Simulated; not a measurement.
# Eu4Pd4Ge4, PBE: a self-consistent calculation at fixed positions

Program: an electronic-structure code (development build), plane waves with its own PAW datasets. The cell is disordered. It was generated, and needn't be a real material.

## Input

Lengths are in Å, energies in eV and positions fractional. Keys for the starting density, mixing and convergence are left out.

```yaml
crystal:
  lattice:
    - [7.055002, 0.1459, -1.550257]
    - [0.414794, 5.1981, -0.33731]
    - [-0.551566, 0.819219, 7.388814]
  atoms:
    - { symbol: Eu, position: [0.116627, 0.444232, 0.323186] }
    - { symbol: Eu, position: [0.411869, 0.29358, 0.755806] }
    - { symbol: Eu, position: [0.052515, 0.97135, 0.034253] }
    - { symbol: Eu, position: [0.441884, 0.862821, 0.408626] }
    - { symbol: Pd, position: [0.771624, 0.093225, 0.655787] }
    - { symbol: Pd, position: [0.475917, 0.318926, 0.16917] }
    - { symbol: Pd, position: [0.024452, 0.544979, 0.775076] }
    - { symbol: Pd, position: [0.424312, 0.780492, 0.953278] }
    - { symbol: Ge, position: [0.11831, 0.865763, 0.562926] }
    - { symbol: Ge, position: [0.782686, 0.494349, 0.461825] }
    - { symbol: Ge, position: [0.67749, 0.672793, 0.781643] }
    - { symbol: Ge, position: [0.754168, 0.780279, 0.188664] }
kpoints:
  mp_grid: { grid: [3, 4, 3], shift: [0.0, 0.0, 0.5] }
magnetization:
  spin_polarized: false
scf:
  occupations: { method: fermi_dirac }
  lower_state_search: "off"
hamiltonian:
  pseudopotentials: { kind: paw }
  xc: pbe
basis:
  ecutwfc: 420
```

## Result

- Free energy: -80115.0925 eV per cell, -6676.2577 eV per atom (its zero depends on the PAW datasets)
- Energy extrapolated to zero smearing: -80113.5166 eV per cell
- Valence electrons: 196
- k-points at the start of the run: 19
- Spin: not polarised

Electrons near each atom are the smooth valence density's integral over a sphere (radii in Å: Eu 1.40, Pd 1.40, Ge 1.40). The spheres may overlap, only waves up to 11 Å⁻¹ are summed, and the values aren't ionic charges.

| Atom | Electrons |
|---|---|
| Eu 1 | 14.89 |
| Eu 2 | 14.80 |
| Eu 3 | 14.81 |
| Eu 4 | 14.92 |
| Pd 5 | 17.30 |
| Pd 6 | 17.11 |
| Pd 7 | 17.36 |
| Pd 8 | 17.35 |
| Ge 9 | 12.86 |
| Ge 10 | 13.08 |
| Ge 11 | 13.01 |
| Ge 12 | 12.96 |

Long-wave Fourier components of the smooth valence density, as its integral over the cell times exp(-iG·r), in electrons:

| h k l | d, Å | Re | Im |
|---|---|---|---|
| 0 0 1 | 7.131 | -3.89 | 13.2 |
| 1 0 0 | 6.873 | -7.14 | 4.11 |
| 1 0 -1 | 5.869 | -4.01 | -17.9 |
| 0 1 0 | 5.179 | -7.18 | 23.2 |
| 1 1 0 | 4.416 | -10.9 | 3.23 |
| 1 0 1 | 4.359 | -20.1 | -3.01 |
| 0 1 1 | 4.347 | 2.80 | 7.60 |
| 0 1 -1 | 4.049 | 6.69 | 5.67 |
| 1 1 -1 | 3.979 | 9.03 | -3.81 |
| 1 -1 0 | 3.903 | 1.47 | -7.97 |
| 1 -1 -1 | 3.794 | 25.9 | 12.8 |
| 1 0 -2 | 3.622 | -11.4 | -6.46 |
| 0 0 2 | 3.565 | -17.1 | -2.81 |
| 1 1 1 | 3.564 | -0.56 | 10.7 |

This state isn't known to be the ground state.
